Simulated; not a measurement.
# TiS2Li, PBE: a self-consistent calculation at fixed positions

Program: an electronic-structure code (development build), plane waves with its own PAW datasets. The cell is strained, with displaced atoms. It was generated, and needn't be a real material.

## Input

Lengths are in Å, energies in eV and positions fractional. Keys for the starting density, mixing and convergence are left out.

```yaml
crystal:
  lattice:
    - [3.42334, 0.015149, -0.010057]
    - [-1.69855, 3.013889, 0.030351]
    - [-0.016818, 0.048896, 5.73403]
  atoms:
    - { symbol: Ti, position: [0.932431, 0.969419, 0.979503] }
    - { symbol: S, position: [0.362168, 0.693462, 0.302554] }
    - { symbol: S, position: [0.698381, 0.338635, 0.73044] }
    - { symbol: Li, position: [0.00272, 0.988693, 0.490161] }
kpoints:
  mp_grid: { grid: [6, 6, 3], shift: [0.5, 0.0, 0.5] }
magnetization:
  spin_polarized: true
  magnetic_field: -245.83
scf:
  occupations: { method: fermi_dirac, width: 0.0431 }
hamiltonian:
  pseudopotentials: { kind: paw }
  xc: pbe
basis:
  ecutwfc: 420
```

## Result

- Free energy: -4513.0120 eV per cell, -1128.2530 eV per atom (its zero depends on the PAW datasets)
- Energy extrapolated to zero smearing: -4513.0047 eV per cell
- Valence electrons: 27
- k-points at the start of the run: 54
- Spin: collinear
- Total spin moment of the cell: about -0.6 μB

Electrons near each atom are the smooth valence density's integral over a sphere (radii in Å: Ti 1.40, S 1.32, Li 1.40). The spheres may overlap, only waves up to 11 Å⁻¹ are summed, and the values aren't ionic charges. The spin moments are the program's own, from other spheres that don't overlap.

| Atom | Electrons | Spin moment, μB |
|---|---|---|
| Ti 1 | 10.91 | -0.39 |
| S 2 | 5.40 | 0.01 |
| S 3 | 5.52 | 0.00 |
| Li 4 | 3.60 | 0.00 |

Long-wave Fourier components of the smooth valence density, as its integral over the cell times exp(-iG·r), in electrons:

| h k l | d, Å | Re | Im |
|---|---|---|---|
| 0 0 1 | 5.733 | 5.38 | 1.33 |
| 0 1 0 | 3.021 | 6.73 | 1.79 |
| 1 0 0 | 2.990 | 5.93 | 3.48 |
| 1 -1 0 | 2.967 | 5.94 | 1.78 |
| 0 0 2 | 2.867 | 4.17 | 3.01 |
| 0 1 1 | 2.692 | 8.61 | 1.00 |
| 1 0 1 | 2.654 | 0.84 | 4.33 |
| 0 1 -1 | 2.654 | 1.51 | 0.39 |
| 1 -1 -1 | 2.650 | 1.93 | 0.92 |
| 1 0 -1 | 2.647 | 8.44 | 1.70 |
| 1 -1 1 | 2.621 | 7.93 | 1.62 |
| 0 1 2 | 2.097 | 6.14 | 2.53 |
| 1 -1 -2 | 2.076 | 8.15 | -0.23 |
| 1 0 2 | 2.072 | 6.79 | 2.75 |

This state isn't known to be the ground state.
